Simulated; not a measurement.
# LiNb, PBE0: a self-consistent calculation at fixed positions

Program: an electronic-structure code (development build), plane waves with its own PAW datasets. The cell is a known structure type with other elements put in, at an estimated volume. It was generated, and needn't be a real material.

## Input

Lengths are in Å, energies in eV and positions fractional. Keys for the starting density, mixing and convergence are left out.

```yaml
crystal:
  lattice:
    - [0.0, 2.338605, 2.338605]
    - [2.338605, 0.0, 2.338605]
    - [2.338605, 2.338605, 0.0]
  atoms:
    - { symbol: Li, position: [0.0, 0.0, 0.0] }
    - { symbol: Nb, position: [0.5, 0.5, 0.5], spin: 1.0 }
kpoints:
  mp_grid: { grid: [7, 7, 7], shift: [0, 0, 0] }
magnetization:
  spin_polarized: true
scf:
  occupations: { method: fermi_dirac }
hamiltonian:
  pseudopotentials: { kind: paw }
  xc: pbe0
basis:
  ecutwfc: 420
```

## Result

- Free energy: -4755.4790 eV per cell, -2377.7395 eV per atom (its zero depends on the PAW datasets)
- Energy extrapolated to zero smearing: -4755.4741 eV per cell
- Valence electrons: 16
- k-points at the start of the run: 20
- Spin: collinear
- Total spin moment of the cell: about 1.7 μB

Electrons near each atom are the smooth valence density's integral over a sphere (radii in Å: Li 1.40, Nb 1.40). The spheres may overlap, only waves up to 11 Å⁻¹ are summed, and the values aren't ionic charges. The spin moments are the program's own, from other spheres that don't overlap.

| Atom | Electrons | Spin moment, μB |
|---|---|---|
| Li 1 | 4.28 | 0.26 |
| Nb 2 | 11.34 | 0.77 |

Long-wave Fourier components of the smooth valence density, as its integral over the cell times exp(-iG·r), in electrons:

| h k l | d, Å | Re | Im |
|---|---|---|---|
| 0 0 1 | 2.700 | -4.15 | 0.00 |
| 0 1 0 | 2.700 | -4.15 | 0.00 |
| 1 0 0 | 2.700 | -4.15 | 0.00 |
| 1 1 1 | 2.700 | -4.15 | 0.00 |
| 0 1 1 | 2.339 | 6.36 | 0.00 |
| 1 0 1 | 2.339 | 6.36 | 0.00 |
| 1 1 0 | 2.339 | 6.36 | 0.00 |
| 0 1 -1 | 1.654 | 3.78 | 0.00 |
| 1 0 -1 | 1.654 | 3.78 | 0.00 |
| 1 1 2 | 1.654 | 3.78 | 0.00 |
| 1 2 1 | 1.654 | 3.78 | 0.00 |
| 1 -1 0 | 1.654 | 3.78 | 0.00 |
| 2 1 1 | 1.654 | 3.78 | 0.00 |
| 0 1 2 | 1.410 | -0.30 | 0.00 |

This state isn't known to be the ground state.
